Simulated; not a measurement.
# Pd10In6, a composed functional: a self-consistent calculation at fixed positions

Program: an electronic-structure code (development build), plane waves with its own PAW datasets. The cell is strained, with displaced atoms. It was generated, and needn't be a real material.

## Input

Lengths are in Å, energies in eV and positions fractional. Keys for the starting density, mixing and convergence are left out.

```yaml
crystal:
  lattice:
    - [11.168146, -0.026342, -0.12987]
    - [-0.013386, 5.532599, -0.027437]
    - [-0.049956, -0.020769, 4.19978]
  atoms:
    - { symbol: Pd, position: [0.227809, 0.095016, 0.006281] }
    - { symbol: Pd, position: [0.775905, 0.918646, 0.001486] }
    - { symbol: Pd, position: [0.723781, 0.412453, 0.005595] }
    - { symbol: Pd, position: [0.272478, 0.590197, 0.996024] }
    - { symbol: In, position: [0.151316, 0.332291, 0.513003] }
    - { symbol: In, position: [0.859553, 0.669647, 0.48456] }
    - { symbol: In, position: [0.648625, 0.167522, 0.486746] }
    - { symbol: In, position: [0.357938, 0.830804, 0.513948] }
    - { symbol: Pd, position: [0.99684, 0.499929, 0.014996] }
    - { symbol: Pd, position: [0.500441, 0.989539, 0.011875] }
    - { symbol: Pd, position: [0.398387, 0.321113, 0.481715] }
    - { symbol: Pd, position: [0.610873, 0.676206, 0.496338] }
    - { symbol: Pd, position: [0.888705, 0.181571, 0.501777] }
    - { symbol: Pd, position: [0.116563, 0.811533, 0.500608] }
    - { symbol: In, position: [0.999998, 0.993654, 0.995123] }
    - { symbol: In, position: [0.501741, 0.509523, 0.008354] }
kpoints:
  mp_grid: { grid: [2, 3, 4], shift: [0.0, 0.5, 0.0] }
magnetization:
  spin_polarized: false
scf:
  occupations: { method: fermi_dirac, width: 0.0205 }
  lower_state_search: "off"
hamiltonian:
  pseudopotentials: { kind: paw }
  xc: { exchange: r2scan, correlation: pbesol }
basis:
  ecutwfc: 500
```

## Result

- Free energy: -103673.8843 eV per cell, -6479.6178 eV per atom (its zero depends on the PAW datasets)
- Energy extrapolated to zero smearing: -103673.8816 eV per cell
- Valence electrons: 258
- k-points at the start of the run: 14
- Spin: not polarised

Electrons near each atom are the smooth valence density's integral over a sphere (radii in Å: Pd 1.40, In 1.40). The spheres may overlap, only waves up to 11 Å⁻¹ are summed, and the values aren't ionic charges.

| Atom | Electrons |
|---|---|
| Pd 1 | 17.47 |
| Pd 2 | 17.48 |
| Pd 3 | 17.50 |
| Pd 4 | 17.47 |
| In 5 | 11.64 |
| In 6 | 11.64 |
| In 7 | 11.66 |
| In 8 | 11.65 |
| Pd 9 | 17.37 |
| Pd 10 | 17.39 |
| Pd 11 | 17.47 |
| Pd 12 | 17.49 |
| Pd 13 | 17.47 |
| Pd 14 | 17.46 |
| In 15 | 11.81 |
| In 16 | 11.89 |

Long-wave Fourier components of the smooth valence density, as its integral over the cell times exp(-iG·r), in electrons:

| h k l | d, Å | Re | Im |
|---|---|---|---|
| 1 0 0 | 11.166 | -1.20 | 0.56 |
| 2 0 0 | 5.583 | -6.37 | 0.33 |
| 0 1 0 | 5.532 | -1.29 | 1.45 |
| 1 -1 0 | 4.967 | 3.90 | 0.84 |
| 1 1 0 | 4.947 | 6.86 | 0.10 |
| 0 0 1 | 4.199 | 9.77 | -5.35 |
| 1 0 -1 | 3.961 | -1.44 | -1.81 |
| 2 -1 0 | 3.939 | -11.1 | -0.38 |
| 2 1 0 | 3.920 | 8.45 | 3.72 |
| 1 0 1 | 3.900 | 2.95 | 2.06 |
| 3 0 0 | 3.722 | -3.36 | 2.47 |
| 2 0 -1 | 3.394 | -8.37 | 2.45 |
| 0 1 -1 | 3.361 | 2.52 | -0.80 |
| 0 1 1 | 3.329 | -0.38 | 2.07 |

This state isn't known to be the ground state.
